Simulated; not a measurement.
# Au4Sc4Mg4, r2SCAN: a self-consistent calculation at fixed positions

Program: an electronic-structure code (development build), plane waves with its own PAW datasets. The cell is a known structure type with other elements put in, at an estimated volume. It was generated, and needn't be a real material.

## Input

Lengths are in Å, energies in eV and positions fractional. Keys for the starting density, mixing and convergence are left out.

```yaml
crystal:
  lattice:
    - [7.24926, 0.0, 0.0]
    - [0.0, 4.282404, 0.0]
    - [0.0, 0.0, 8.488231]
  atoms:
    - { symbol: Au, position: [0.2653, 0.25, 0.37258] }
    - { symbol: Au, position: [0.2347, 0.75, 0.87258] }
    - { symbol: Au, position: [0.7653, 0.25, 0.12742] }
    - { symbol: Au, position: [0.7347, 0.75, 0.62742] }
    - { symbol: Sc, position: [0.03405, 0.25, 0.67447] }
    - { symbol: Sc, position: [0.46595, 0.75, 0.17447] }
    - { symbol: Sc, position: [0.53405, 0.25, 0.82553] }
    - { symbol: Sc, position: [0.96595, 0.75, 0.32553] }
    - { symbol: Mg, position: [0.1391, 0.25, 0.0618] }
    - { symbol: Mg, position: [0.3609, 0.75, 0.5618] }
    - { symbol: Mg, position: [0.6391, 0.25, 0.4382] }
    - { symbol: Mg, position: [0.8609, 0.75, 0.9382] }
kpoints:
  mp_grid: { grid: [3, 4, 2], shift: [0.0, 0.5, 0.5] }
magnetization:
  spin_polarized: false
scf:
  occupations: { method: fermi_dirac }
  lower_state_search: "off"
hamiltonian:
  pseudopotentials: { kind: paw }
  xc: r2scan
basis:
  ecutwfc: 500
```

## Result

- Free energy: -68929.0102 eV per cell, -5744.0842 eV per atom (its zero depends on the PAW datasets)
- Energy extrapolated to zero smearing: -68928.8059 eV per cell
- Valence electrons: 160
- k-points at the start of the run: 4
- Spin: not polarised

Electrons near each atom are the smooth valence density's integral over a sphere (radii in Å: Au 1.40, Sc 1.40, Mg 1.40). The spheres may overlap, only waves up to 11 Å⁻¹ are summed, and the values aren't ionic charges.

| Atom | Electrons |
|---|---|
| Au 1 | 17.93 |
| Au 2 | 17.93 |
| Au 3 | 17.93 |
| Au 4 | 17.93 |
| Sc 5 | 9.25 |
| Sc 6 | 9.25 |
| Sc 7 | 9.25 |
| Sc 8 | 9.25 |
| Mg 9 | 9.03 |
| Mg 10 | 9.03 |
| Mg 11 | 9.03 |
| Mg 12 | 9.03 |

Long-wave Fourier components of the smooth valence density, as its integral over the cell times exp(-iG·r), in electrons:

| h k l | d, Å | Re | Im |
|---|---|---|---|
| 1 0 1 | 5.513 | 9.18 | 0.00 |
| 1 0 -1 | 5.513 | 9.18 | 0.00 |
| 0 0 2 | 4.244 | 2.96 | 0.00 |
| 0 1 1 | 3.823 | -25.7 | 0.00 |
| 0 1 -1 | 3.823 | 25.7 | 0.00 |
| 1 0 2 | 3.663 | 32.8 | 0.00 |
| 1 0 -2 | 3.663 | -32.8 | 0.00 |
| 2 0 0 | 3.625 | -32.5 | 0.00 |
| 1 1 1 | 3.382 | 17.2 | 0.00 |
| 1 1 -1 | 3.382 | 17.2 | 0.00 |
| 1 -1 1 | 3.382 | -17.2 | 0.00 |
| 1 -1 -1 | 3.382 | -17.2 | 0.00 |
| 2 0 1 | 3.333 | 5.99 | 0.00 |
| 2 0 -1 | 3.333 | -5.99 | 0.00 |

This state isn't known to be the ground state.
